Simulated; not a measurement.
# Er7Te2Ni2, a composed functional: a self-consistent calculation at fixed positions

Program: an electronic-structure code (development build), plane waves with its own PAW datasets. The cell is disordered. It was generated, and needn't be a real material.

## Input

Lengths are in Å, energies in eV and positions fractional. Keys for the starting density, mixing and convergence are left out.

```yaml
crystal:
  lattice:
    - [6.106017, -0.830602, -0.344714]
    - [0.895988, 6.183309, -1.095298]
    - [-0.655209, 0.325949, 7.322057]
  atoms:
    - { symbol: Er, position: [0.930884, 0.699616, 0.243146] }
    - { symbol: Er, position: [0.086159, 0.01493, 0.983546] }
    - { symbol: Er, position: [0.898524, 0.439218, 0.836428] }
    - { symbol: Er, position: [0.430331, 0.375058, 0.961093] }
    - { symbol: Er, position: [0.755444, 0.839813, 0.628437] }
    - { symbol: Er, position: [0.251814, 0.057356, 0.598093] }
    - { symbol: Er, position: [0.431454, 0.793424, 0.252208] }
    - { symbol: Te, position: [0.504156, 0.445788, 0.569604] }
    - { symbol: Te, position: [0.722474, 0.118646, 0.185819] }
    - { symbol: Ni, position: [0.22589, 0.359865, 0.281627] }
    - { symbol: Ni, position: [0.454211, 0.790666, 0.871219] }
kpoints:
  mp_grid: { grid: [3, 3, 3], shift: [0.0, 0.0, 0.0] }
magnetization:
  spin_polarized: false
scf:
  occupations: { method: fermi_dirac, width: 0.015 }
  lower_state_search: "off"
hamiltonian:
  pseudopotentials: { kind: paw }
  xc: { exchange: { rpw86: 0.14, rpbe: 0.86 }, correlation: lda }
basis:
  ecutwfc: 420
```

## Result

- Free energy: -111155.4048 eV per cell, -10105.0368 eV per atom (its zero depends on the PAW datasets)
- Energy extrapolated to zero smearing: -111155.3282 eV per cell
- Valence electrons: 222
- k-points at the start of the run: 14
- Spin: not polarised

Electrons near each atom are the smooth valence density's integral over a sphere (radii in Å: Er 1.40, Te 1.40, Ni 1.38). The spheres may overlap, only waves up to 11 Å⁻¹ are summed, and the values aren't ionic charges.

| Atom | Electrons |
|---|---|
| Er 1 | 20.19 |
| Er 2 | 20.25 |
| Er 3 | 20.16 |
| Er 4 | 20.22 |
| Er 5 | 20.22 |
| Er 6 | 20.16 |
| Er 7 | 20.28 |
| Te 8 | 14.35 |
| Te 9 | 14.30 |
| Ni 10 | 17.53 |
| Ni 11 | 17.49 |

Long-wave Fourier components of the smooth valence density, as its integral over the cell times exp(-iG·r), in electrons:

| h k l | d, Å | Re | Im |
|---|---|---|---|
| 0 0 1 | 7.204 | 21.4 | -1.45 |
| 0 1 0 | 6.280 | 6.18 | 13.4 |
| 1 0 0 | 6.102 | -14.6 | -14.1 |
| 0 1 -1 | 5.101 | -12.2 | -10.4 |
| 1 0 -1 | 5.040 | 17.5 | 2.37 |
| 0 1 1 | 4.436 | 1.92 | -7.23 |
| 1 -1 0 | 4.383 | 31.5 | -1.60 |
| 1 1 0 | 4.370 | -14.0 | -13.6 |
| 1 0 1 | 4.349 | -2.87 | -10.2 |
| 1 1 -1 | 4.128 | -9.67 | -9.03 |
| 1 -1 -1 | 3.759 | -27.4 | -6.90 |
| 1 -1 1 | 3.730 | 1.72 | 15.4 |
| 0 0 2 | 3.602 | -20.1 | -2.89 |
| 1 1 1 | 3.438 | 54.4 | -3.57 |

This state isn't known to be the ground state.
